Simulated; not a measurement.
# ReF2, a composed functional: a self-consistent calculation at fixed positions

Program: an electronic-structure code (development build), plane waves with its own PAW datasets. The system is an isolated atom, molecule or cluster in a periodic box.

## Input

Lengths are in Å, energies in eV and positions fractional. Keys for the starting density, mixing and convergence are left out.

```yaml
crystal:
  lattice:
    - [14.488296, 0.0, 0.0]
    - [0.0, 13.138968, 0.0]
    - [0.0, 0.0, 12.928697]
  atoms:
    - { symbol: Re, position: [0.490232564, 0.556825314, 0.549617567], spin: 2 }
    - { symbol: F, position: [0.598099199, 0.546293752, 0.450382433] }
    - { symbol: F, position: [0.401900801, 0.443174686, 0.531999339] }
kpoints:
  mp_grid: { grid: [1, 1, 1], shift: [0.0, 0.0, 0.0] }
magnetization:
  spin_polarized: true
scf:
  occupations: { method: fermi_dirac }
hamiltonian:
  pseudopotentials: { kind: paw }
  xc: { exchange: slater, correlation: pbe }
basis:
  ecutwfc: 420
```

## Result

- Free energy: -12079.8074 eV per cell, -4026.6025 eV per atom (its zero depends on the PAW datasets)
- Energy extrapolated to zero smearing: -12079.7971 eV per cell
- Valence electrons: 29
- k-points at the start of the run: 1
- Spin: collinear
- Total spin moment of the cell: about 5.0 μB

Electrons near each atom are the smooth valence density's integral over a sphere (radii in Å: Re 1.40, F 0.96). The spheres may overlap, only waves up to 11 Å⁻¹ are summed, and the values aren't ionic charges. The spin moments are the program's own, from other spheres that don't overlap.

| Atom | Electrons | Spin moment, μB |
|---|---|---|
| Re 1 | 13.19 | 2.04 |
| F 2 | 6.60 | 0.13 |
| F 3 | 6.62 | 0.13 |

Long-wave Fourier components of the smooth valence density, as its integral over the cell times exp(-iG·r), in electrons:

| h k l | d, Å | Re | Im |
|---|---|---|---|
| 1 0 0 | 14.488 | -25.7 | -0.86 |
| 0 1 0 | 13.139 | -26.6 | 4.46 |
| 0 0 1 | 12.929 | -27.1 | 3.53 |
| 1 1 0 | 9.733 | 21.3 | -3.71 |
| 1 -1 0 | 9.733 | 25.9 | 5.09 |
| 1 0 1 | 9.646 | 26.3 | -2.65 |
| 1 0 -1 | 9.646 | 21.6 | 4.45 |
| 0 1 1 | 9.215 | 24.5 | -7.14 |
| 0 1 -1 | 9.215 | 25.2 | -0.88 |
| 1 1 1 | 7.776 | -21.4 | 6.56 |
| 1 1 -1 | 7.776 | -18.2 | -0.09 |
| 1 -1 1 | 7.776 | -26.9 | -1.71 |
| 1 -1 -1 | 7.776 | -21.5 | -7.70 |
| 2 0 0 | 7.244 | 17.4 | 1.58 |

This state isn't known to be the ground state.
